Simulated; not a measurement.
# SiAl2, PBE: a self-consistent calculation at fixed positions

Program: an electronic-structure code (development build), plane waves with its own PAW datasets. The cell is a known structure type with other elements put in, then strained and with its atoms displaced. It was generated, and needn't be a real material.

## Input

Lengths are in Å, energies in eV and positions fractional. Keys for the starting density, mixing and convergence are left out.

```yaml
crystal:
  lattice:
    - [0.022619, 3.075924, 3.174711]
    - [3.149773, 0.04284, 3.154491]
    - [3.207802, 3.113732, -0.015189]
  atoms:
    - { symbol: Si, position: [0.014635, 0.958685, 0.137048] }
    - { symbol: Al, position: [0.251657, 0.265075, 0.245237] }
    - { symbol: Al, position: [0.701834, 0.762437, 0.730292] }
kpoints:
  mp_grid: { grid: [5, 5, 5], shift: [0.0, 0.0, 0.0] }
magnetization:
  spin_polarized: false
scf:
  occupations: { method: fermi_dirac }
  lower_state_search: "off"
hamiltonian:
  pseudopotentials: { kind: paw }
  xc: pbe
basis:
  ecutwfc: 420
```

## Result

- Free energy: -1709.5312 eV per cell, -569.8437 eV per atom (its zero depends on the PAW datasets)
- Energy extrapolated to zero smearing: -1709.5139 eV per cell
- Valence electrons: 10
- k-points at the start of the run: 63
- Spin: not polarised

Electrons near each atom are the smooth valence density's integral over a sphere (radii in Å: Si 1.40, Al 1.40). The spheres may overlap, only waves up to 11 Å⁻¹ are summed, and the values aren't ionic charges.

| Atom | Electrons |
|---|---|
| Si 1 | 3.46 |
| Al 2 | 2.02 |
| Al 3 | 2.08 |

Long-wave Fourier components of the smooth valence density, as its integral over the cell times exp(-iG·r), in electrons:

| h k l | d, Å | Re | Im |
|---|---|---|---|
| 0 0 1 | 3.664 | 0.96 | -1.36 |
| 1 1 1 | 3.642 | 1.69 | -1.07 |
| 1 0 0 | 3.605 | 1.37 | -0.20 |
| 0 1 0 | 3.575 | 1.59 | 0.45 |
| 1 1 0 | 3.172 | 0.07 | 0.17 |
| 0 1 1 | 3.167 | -0.17 | -0.73 |
| 1 0 1 | 3.073 | -0.34 | -1.21 |
| 1 0 -1 | 2.254 | 0.06 | 0.14 |
| 1 1 2 | 2.234 | -0.10 | -0.20 |
| 1 2 1 | 2.229 | 0.13 | -0.07 |
| 2 1 1 | 2.209 | 0.04 | -0.15 |
| 0 1 -1 | 2.205 | -0.07 | 0.17 |
| 1 -1 0 | 2.177 | 0.04 | -0.09 |
| 0 1 2 | 1.924 | -0.09 | 0.16 |

This state isn't known to be the ground state.
